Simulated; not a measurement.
# Ni2InSc, PBE: a self-consistent calculation at fixed positions

Program: an electronic-structure code (development build), plane waves with its own PAW datasets. The cell is a known structure type with other elements put in, at an estimated volume. It was generated, and needn't be a real material.

## Input

Lengths are in Å, energies in eV and positions fractional. Keys for the starting density, mixing and convergence are left out.

```yaml
crystal:
  lattice:
    - [0.0, 3.093454, 3.093454]
    - [3.093454, 0.0, 3.093454]
    - [3.093454, 3.093454, 0.0]
  atoms:
    - { symbol: Ni, position: [0.25, 0.25, 0.25] }
    - { symbol: Ni, position: [0.75, 0.75, 0.75] }
    - { symbol: In, position: [0.5, 0.5, 0.5] }
    - { symbol: Sc, position: [0.0, 0.0, 0.0] }
kpoints:
  mp_grid: { grid: [5, 5, 5], shift: [0.0, 0.0, 0.0] }
magnetization:
  spin_polarized: false
scf:
  occupations: { method: fermi_dirac }
  lower_state_search: "off"
hamiltonian:
  pseudopotentials: { kind: paw }
  xc: pbe
basis:
  ecutwfc: 420
```

## Result

- Free energy: -19414.8595 eV per cell, -4853.7149 eV per atom (its zero depends on the PAW datasets)
- Energy extrapolated to zero smearing: -19414.8113 eV per cell
- Valence electrons: 60
- k-points at the start of the run: 10
- Spin: not polarised

Electrons near each atom are the smooth valence density's integral over a sphere (radii in Å: Ni 1.38, In 1.40, Sc 1.40). The spheres may overlap, only waves up to 11 Å⁻¹ are summed, and the values aren't ionic charges.

| Atom | Electrons |
|---|---|
| Ni 1 | 17.76 |
| Ni 2 | 17.76 |
| In 3 | 11.69 |
| Sc 4 | 9.68 |

Long-wave Fourier components of the smooth valence density, as its integral over the cell times exp(-iG·r), in electrons:

| h k l | d, Å | Re | Im |
|---|---|---|---|
| 0 0 1 | 3.572 | -1.44 | 0.00 |
| 0 1 0 | 3.572 | -1.44 | 0.00 |
| 1 0 0 | 3.572 | -1.44 | 0.00 |
| 1 1 1 | 3.572 | -1.44 | 0.00 |
| 0 1 1 | 3.094 | -13.4 | 0.00 |
| 1 0 1 | 3.094 | -13.4 | 0.00 |
| 1 1 0 | 3.094 | -13.4 | 0.00 |
| 0 1 -1 | 2.187 | 32.3 | 0.00 |
| 1 0 -1 | 2.187 | 32.3 | 0.00 |
| 1 1 2 | 2.187 | 32.3 | 0.00 |
| 1 2 1 | 2.187 | 32.3 | 0.00 |
| 1 -1 0 | 2.187 | 32.3 | 0.00 |
| 2 1 1 | 2.187 | 32.3 | 0.00 |
| 0 1 2 | 1.865 | -0.57 | 0.00 |

This state isn't known to be the ground state.
